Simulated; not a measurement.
# Ni2Sb2, r2SCANh: a self-consistent calculation at fixed positions

Program: an electronic-structure code (development build), plane waves with its own PAW datasets. The cell is strained, with displaced atoms. It was generated, and needn't be a real material.

## Input

Lengths are in Å, energies in eV and positions fractional. Keys for the starting density, mixing and convergence are left out.

```yaml
crystal:
  lattice:
    - [3.985959, 0.002128, -0.002678]
    - [-1.991137, 3.448322, -0.002647]
    - [-0.003494, -0.006005, 5.204807]
  atoms:
    - { symbol: Ni, position: [0.987394, 0.980341, 0.006412], spin: 2.0 }
    - { symbol: Ni, position: [0.015303, 0.001077, 0.508839], spin: 2.0 }
    - { symbol: Sb, position: [0.325674, 0.647723, 0.255159] }
    - { symbol: Sb, position: [0.671413, 0.334668, 0.743133] }
kpoints:
  mp_grid: { grid: [5, 5, 4], shift: [0, 0, 0] }
magnetization:
  spin_polarized: true
scf:
  occupations: { method: fermi_dirac }
hamiltonian:
  pseudopotentials: { kind: paw }
  xc: r2scanh
basis:
  ecutwfc: 500
```

## Result

- Free energy: -24687.1987 eV per cell, -6171.7997 eV per atom (its zero depends on the PAW datasets)
- Energy extrapolated to zero smearing: -24687.1757 eV per cell
- Valence electrons: 66
- k-points at the start of the run: 51
- Spin: collinear, with every site's spin moment under 0.01 μB

Electrons near each atom are the smooth valence density's integral over a sphere (radii in Å: Ni 1.38, Sb 1.40). The spheres may overlap, only waves up to 11 Å⁻¹ are summed, and the values aren't ionic charges.

| Atom | Electrons |
|---|---|
| Ni 1 | 17.79 |
| Ni 2 | 17.87 |
| Sb 3 | 13.19 |
| Sb 4 | 13.20 |

Long-wave Fourier components of the smooth valence density, as its integral over the cell times exp(-iG·r), in electrons:

| h k l | d, Å | Re | Im |
|---|---|---|---|
| 0 0 1 | 5.205 | -0.91 | 0.24 |
| 1 0 0 | 3.453 | 19.8 | -0.33 |
| 1 -1 0 | 3.450 | 19.6 | -1.51 |
| 0 1 0 | 3.449 | 18.1 | 1.09 |
| 1 0 -1 | 2.880 | 15.3 | 2.22 |
| 0 1 -1 | 2.878 | -14.0 | 0.86 |
| 1 -1 -1 | 2.876 | -14.6 | 1.16 |
| 1 -1 1 | 2.875 | 15.4 | 0.19 |
| 1 0 1 | 2.874 | -14.6 | 2.35 |
| 0 1 1 | 2.872 | 14.5 | 2.84 |
| 0 0 2 | 2.602 | 9.67 | -2.61 |
| 1 0 -2 | 2.081 | 26.4 | 1.87 |
| 0 1 -2 | 2.080 | 28.9 | 3.67 |
| 1 -1 -2 | 2.078 | 28.3 | 0.25 |

This state isn't known to be the ground state.
